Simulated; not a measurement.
# YBaFe2O5, a composed functional +U: a self-consistent calculation at fixed positions

Program: an electronic-structure code (development build), plane waves with its own PAW datasets. The cell is a slab in vacuum. It was generated, and needn't be a real material.

## Input

Lengths are in Å, energies in eV and positions fractional. Keys for the starting density, mixing and convergence are left out.

```yaml
crystal:
  lattice:
    - [3.870514, 0.0, 0.0]
    - [-0.027533, -7.48788, 0.0]
    - [0.0, 0.0, 19.11798045]
  atoms:
    - { symbol: "Y", position: [0.001867, 0.477497, 0.44460763], spin: 0.0 }
    - { symbol: Ba, position: [0.040905, 0.966152, 0.44958603], spin: 0.0 }
    - { symbol: Fe, position: [0.513796, 0.251497, 0.55009696], spin: 4.0 }
    - { symbol: Fe, position: [0.469158, 0.742127, 0.54627808], spin: 4.0 }
    - { symbol: O, position: [0.51798, 0.009509, 0.55352556], spin: 0.0 }
    - { symbol: O, position: [0.50768, 0.310747, 0.44525965], spin: 0.0 }
    - { symbol: O, position: [0.515371, 0.675758, 0.44704122], spin: 0.0 }
    - { symbol: O, position: [0.989096, 0.33271, 0.55539237], spin: 0.0 }
    - { symbol: O, position: [0.036773, 0.642737, 0.55497012], spin: 0.0 }
kpoints:
  mp_grid: { grid: [5, 3, 1], shift: [0.5, 0.0, 0.0] }
magnetization:
  spin_polarized: true
scf:
  occupations: { method: methfessel_paxton, width: 0.038 }
hamiltonian:
  pseudopotentials: { kind: paw }
  xc: { exchange: r2scan, correlation: pbe }
  hubbard:
    projectors: all-electron-ortho-atomic
    sites: [{ species: Fe, l: d, u_eff: 2.8 }]
efield:
  axis: 3
  dipole_correction: true
basis:
  ecutwfc: 500
```

## Result

- Free energy: -21638.8540 eV per cell, -2404.3171 eV per atom (its zero depends on the PAW datasets)
- Energy extrapolated to zero smearing: -21638.8540 eV per cell
- Valence electrons: 83
- k-points at the start of the run: 8
- Spin: collinear
- Total spin moment of the cell: about 1.0 μB

Electrons near each atom are the smooth valence density's integral over a sphere (radii in Å: Y 1.40, Ba 1.40, Fe 1.40, O 0.95). The spheres may overlap, only waves up to 11 Å⁻¹ are summed, and the values aren't ionic charges. The spin moments are the program's own, from other spheres that don't overlap.

| Atom | Electrons | Spin moment, μB |
|---|---|---|
| Y 1 | 8.83 | -0.01 |
| Ba 2 | 7.37 | 0.01 |
| Fe 3 | 15.62 | 3.70 |
| Fe 4 | 15.75 | -3.15 |
| O 5 | 5.73 | 0.18 |
| O 6 | 5.70 | 0.11 |
| O 7 | 5.69 | -0.02 |
| O 8 | 5.66 | 0.26 |
| O 9 | 5.66 | -0.08 |

Long-wave Fourier components of the smooth valence density, as the integral over the cell of the density times exp(-iG·r), in electrons:

| h k l | d, Å | Re | Im |
|---|---|---|---|
| 0 0 1 | 19.118 | -77.7 | 5.00 |
| 0 0 2 | 9.559 | 62.9 | -9.78 |
| 0 1 0 | 7.488 | -7.86 | -0.47 |
| 0 1 1 | 6.972 | 7.83 | 2.12 |
| 0 1 -1 | 6.972 | 6.75 | -1.46 |
| 0 0 3 | 6.373 | -41.8 | 13.9 |
| 0 1 2 | 5.895 | -6.63 | -3.22 |
| 0 1 -2 | 5.895 | -4.77 | 3.38 |
| 0 1 3 | 4.853 | 4.46 | 3.65 |
| 0 1 -3 | 4.853 | 2.34 | -5.01 |
| 0 0 4 | 4.779 | 18.5 | -17.0 |
| 0 1 4 | 4.029 | -1.72 | -3.40 |
| 0 1 -4 | 4.029 | 0.14 | 6.12 |
| 1 0 0 | 3.870 | -18.8 | -2.21 |

This state isn't known to be the ground state.
